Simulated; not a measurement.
# Co3Ti, PBEsol: a self-consistent calculation at fixed positions

Program: an electronic-structure code (development build), plane waves with its own PAW datasets. The cell is a known structure type with other elements put in, at an estimated volume, with no exact symmetry. It was generated, and needn't be a real material.

## Input

Lengths are in Å, energies in eV and positions fractional. Keys for the starting density, mixing and convergence are left out.

```yaml
crystal:
  lattice:
    - [3.648762, -0.035676, 0.050154]
    - [-0.035676, 3.648138, -0.024685]
    - [0.050154, -0.024685, 3.69524]
  atoms:
    - { symbol: Co, position: [0.962196, 0.538507, 0.478553], spin: 2.69, spin_axis: [-0.71133, 0.63404, 0.30332] }
    - { symbol: Co, position: [0.496646, 0.975873, 0.499276], spin: 2.69, spin_axis: [0.32476, 0.67922, -0.65818] }
    - { symbol: Co, position: [0.501472, 0.478386, 0.013972], spin: 2.69, spin_axis: [0.71133, -0.63404, -0.30332] }
    - { symbol: Ti, position: [0.006577, 0.976781, 0.001554] }
kpoints:
  mp_grid: { grid: [5, 5, 5], shift: [0.5, 0.0, 0.5] }
magnetization:
  noncollinear: true
  spin_orbit: false
scf:
  occupations: { method: fermi_dirac, width: 0.0264 }
hamiltonian:
  pseudopotentials: { kind: paw }
  xc: pbesol
basis:
  ecutwfc: 420
```

## Result

The moments were held by a constraint that the input above leaves out: spin_locking {"lock_directions": true}.

- Free energy: -17753.4043 eV per cell, -4438.3511 eV per atom (its zero depends on the PAW datasets)
- Energy extrapolated to zero smearing: -17753.3982 eV per cell
- Valence electrons: 63
- k-points at the start of the run: 63
- Spin: spinor wavefunctions
- Total spin moment of the cell: about (0.1, 0.1, -0.1) μB

Electrons near each atom are the smooth valence density's integral over a sphere (radii in Å: Co 1.39, Ti 1.40). The spheres may overlap, only waves up to 11 Å⁻¹ are summed, and the values aren't ionic charges. The spin moments are the program's own, under a smooth weight round each atom that overlaps its neighbours', so an atom can show some of a neighbour's spin and they needn't add up to the total.

| Atom | Electrons | Spin moment (x, y, z), μB |
|---|---|---|
| Co 1 | 16.95 | -0.01, 0.01, 0.00 |
| Co 2 | 16.91 | 0.07, 0.14, -0.13 |
| Co 3 | 16.91 | 0.01, 0.00, -0.01 |
| Ti 4 | 11.29 | -0.01, -0.01, 0.01 |

Long-wave Fourier components of the smooth valence density, as its integral over the cell times exp(-iG·r), in electrons:

| h k l | d, Å | Re | Im |
|---|---|---|---|
| 0 0 1 | 3.694 | -5.30 | -3.23 |
| 0 1 0 | 3.647 | -5.09 | 4.76 |
| 1 0 0 | 3.647 | -5.77 | 2.73 |
| 1 0 1 | 2.631 | -4.36 | -3.17 |
| 0 1 -1 | 2.612 | -5.68 | -7.58 |
| 1 -1 0 | 2.604 | -4.01 | -6.75 |
| 0 1 1 | 2.579 | -5.15 | -2.73 |
| 1 0 -1 | 2.561 | -5.09 | -2.08 |
| 1 1 0 | 2.554 | -5.12 | 0.21 |
| 1 -1 1 | 2.158 | 33.3 | 1.21 |
| 1 1 1 | 2.111 | 34.7 | 3.91 |
| 1 -1 -1 | 2.100 | 34.0 | 0.55 |
| 1 1 -1 | 2.091 | 34.1 | 2.95 |
| 0 0 2 | 1.847 | 30.4 | 0.80 |
